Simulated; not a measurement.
# Pd2H8Rb4, PBE: a self-consistent calculation at fixed positions

Program: an electronic-structure code (development build), plane waves with its own PAW datasets. The cell is strained, with displaced atoms. It was generated, and needn't be a real material.

## Input

Lengths are in Å, energies in eV and positions fractional. Keys for the starting density, mixing and convergence are left out.

```yaml
crystal:
  lattice:
    - [5.777466, -0.03497, 0.126398]
    - [-0.03497, 5.978707, 0.041526]
    - [0.184271, 0.06054, 8.928301]
  atoms:
    - { symbol: Pd, position: [0.988806, 0.981892, 0.000287] }
    - { symbol: Pd, position: [0.51161, 0.473904, 0.505907] }
    - { symbol: H, position: [0.211852, 0.212619, 0.017057] }
    - { symbol: H, position: [0.307262, 0.724483, 0.514468] }
    - { symbol: H, position: [0.78422, 0.827463, 0.00043] }
    - { symbol: H, position: [0.690358, 0.296624, 0.49813] }
    - { symbol: H, position: [0.978851, 0.999352, 0.239378] }
    - { symbol: H, position: [0.514899, 0.504022, 0.690671] }
    - { symbol: H, position: [0.492714, 0.51207, 0.313187] }
    - { symbol: H, position: [0.019307, 0.980424, 0.837935] }
    - { symbol: Rb, position: [0.024347, 0.466447, 0.235484] }
    - { symbol: Rb, position: [0.990318, 0.471654, 0.738885] }
    - { symbol: Rb, position: [0.485439, 0.011217, 0.253719] }
    - { symbol: Rb, position: [0.53596, 0.009769, 0.724257] }
kpoints:
  mp_grid: { grid: [3, 3, 2], shift: [0.0, 0.5, 0.5] }
magnetization:
  spin_polarized: false
scf:
  occupations: { method: fermi_dirac }
  lower_state_search: "off"
hamiltonian:
  pseudopotentials: { kind: paw }
  xc: pbe
basis:
  ecutwfc: 420
```

## Result

- Free energy: -27144.2913 eV per cell, -1938.8780 eV per atom (its zero depends on the PAW datasets)
- Energy extrapolated to zero smearing: -27144.2913 eV per cell
- Valence electrons: 80
- k-points at the start of the run: 9
- Spin: not polarised

Electrons near each atom are the smooth valence density's integral over a sphere (radii in Å: Pd 1.40, H 0.66, Rb 1.40). The spheres may overlap, only waves up to 11 Å⁻¹ are summed, and the values aren't ionic charges.

| Atom | Electrons |
|---|---|
| Pd 1 | 17.64 |
| Pd 2 | 17.60 |
| H 3 | 0.62 |
| H 4 | 0.60 |
| H 5 | 0.76 |
| H 6 | 0.77 |
| H 7 | 0.59 |
| H 8 | 0.67 |
| H 9 | 0.64 |
| H 10 | 0.79 |
| Rb 11 | 7.46 |
| Rb 12 | 7.45 |
| Rb 13 | 7.46 |
| Rb 14 | 7.46 |

Long-wave Fourier components of the smooth valence density, as its integral over the cell times exp(-iG·r), in electrons:

| h k l | d, Å | Re | Im |
|---|---|---|---|
| 0 0 1 | 8.921 | -1.46 | 0.25 |
| 0 1 0 | 5.978 | 0.60 | -4.30 |
| 1 0 0 | 5.773 | -0.19 | 2.57 |
| 0 1 1 | 4.999 | 30.9 | 3.10 |
| 1 0 1 | 4.944 | 30.8 | -1.03 |
| 0 1 -1 | 4.934 | 31.6 | 5.08 |
| 1 0 -1 | 4.755 | 36.8 | 0.15 |
| 0 0 2 | 4.461 | 6.44 | -4.24 |
| 1 -1 0 | 4.179 | 9.35 | -1.21 |
| 1 1 0 | 4.127 | 9.33 | 3.83 |
| 1 -1 1 | 3.815 | 4.37 | 2.77 |
| 1 1 1 | 3.805 | -3.26 | 2.31 |
| 1 -1 -1 | 3.754 | 4.26 | 3.00 |
| 1 1 -1 | 3.690 | -2.16 | 0.49 |

This state isn't known to be the ground state.
